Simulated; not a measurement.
# Li4Ca2, a composed functional: a self-consistent calculation at fixed positions

Program: an electronic-structure code (development build), plane waves with its own PAW datasets. The cell matches entry 1536964 of the Crystallography Open Database, at 1.037 times its volume per atom.

## Input

Lengths are in Å, energies in eV and positions fractional. Keys for the starting density, mixing and convergence are left out.

```yaml
crystal:
  lattice:
    - [0.0, 4.481922, 4.481922]
    - [4.481922, 0.0, 4.481922]
    - [4.481922, 4.481922, 0.0]
  atoms:
    - { symbol: Li, position: [0.625, 0.625, 0.625] }
    - { symbol: Li, position: [0.125, 0.625, 0.625] }
    - { symbol: Li, position: [0.625, 0.625, 0.125] }
    - { symbol: Li, position: [0.625, 0.125, 0.625] }
    - { symbol: Ca, position: [0.0, 0.0, 0.0] }
    - { symbol: Ca, position: [0.25, 0.25, 0.25] }
kpoints:
  mp_grid: { grid: [2, 2, 2], shift: [0, 0, 0] }
magnetization:
  spin_polarized: false
scf:
  occupations: { method: fermi_dirac, width: 0.0915 }
hamiltonian:
  pseudopotentials: { kind: paw }
  xc:
    exchange: pbe
    correlation: pbe
    exx: [{ coeff: 0.234, omega: 0.546 }, { coeff: 0.05 }]
basis:
  ecutwfc: 420
```

## Result

The hybrid ran on the mesh above. Its free energy and density were then corrected to a 4×4×4 mesh, by adding the change that a PBE run showed between the two meshes.

- Free energy: -4454.1436 eV per cell, -742.3573 eV per atom (its zero depends on the PAW datasets)
- Valence electrons: 32
- k-points at the start of the run: 3
- Spin: not polarised

Electrons near each atom are the smooth valence density's integral over a sphere (radii in Å: Li 1.40, Ca 1.40). The spheres may overlap, only waves up to 11 Å⁻¹ are summed, and the values aren't ionic charges.

| Atom | Electrons |
|---|---|
| Li 1 | 2.45 |
| Li 2 | 2.45 |
| Li 3 | 2.45 |
| Li 4 | 2.45 |
| Ca 5 | 8.27 |
| Ca 6 | 8.27 |

Long-wave Fourier components of the smooth valence density, as its integral over the cell times exp(-iG·r), in electrons:

| h k l | d, Å | Re | Im |
|---|---|---|---|
| 0 0 1 | 5.175 | 4.32 | -4.32 |
| 0 1 0 | 5.175 | 4.32 | -4.32 |
| 1 0 0 | 5.175 | 4.32 | -4.32 |
| 1 1 1 | 5.175 | 4.32 | 4.32 |
| 1 2 1 | 3.169 | 11.5 | 0.00 |
| 2 1 1 | 3.169 | 11.5 | 0.00 |
| 0 1 -1 | 3.169 | 11.5 | 0.00 |
| 1 0 -1 | 3.169 | 11.5 | 0.00 |
| 1 1 2 | 3.169 | 11.5 | 0.00 |
| 1 -1 0 | 3.169 | 11.5 | 0.00 |
| 0 1 2 | 2.703 | 7.50 | 7.50 |
| 0 2 1 | 2.703 | 7.50 | 7.50 |
| 1 0 2 | 2.703 | 7.50 | 7.50 |
| 1 1 -1 | 2.703 | 7.50 | -7.50 |

This state isn't known to be the ground state.
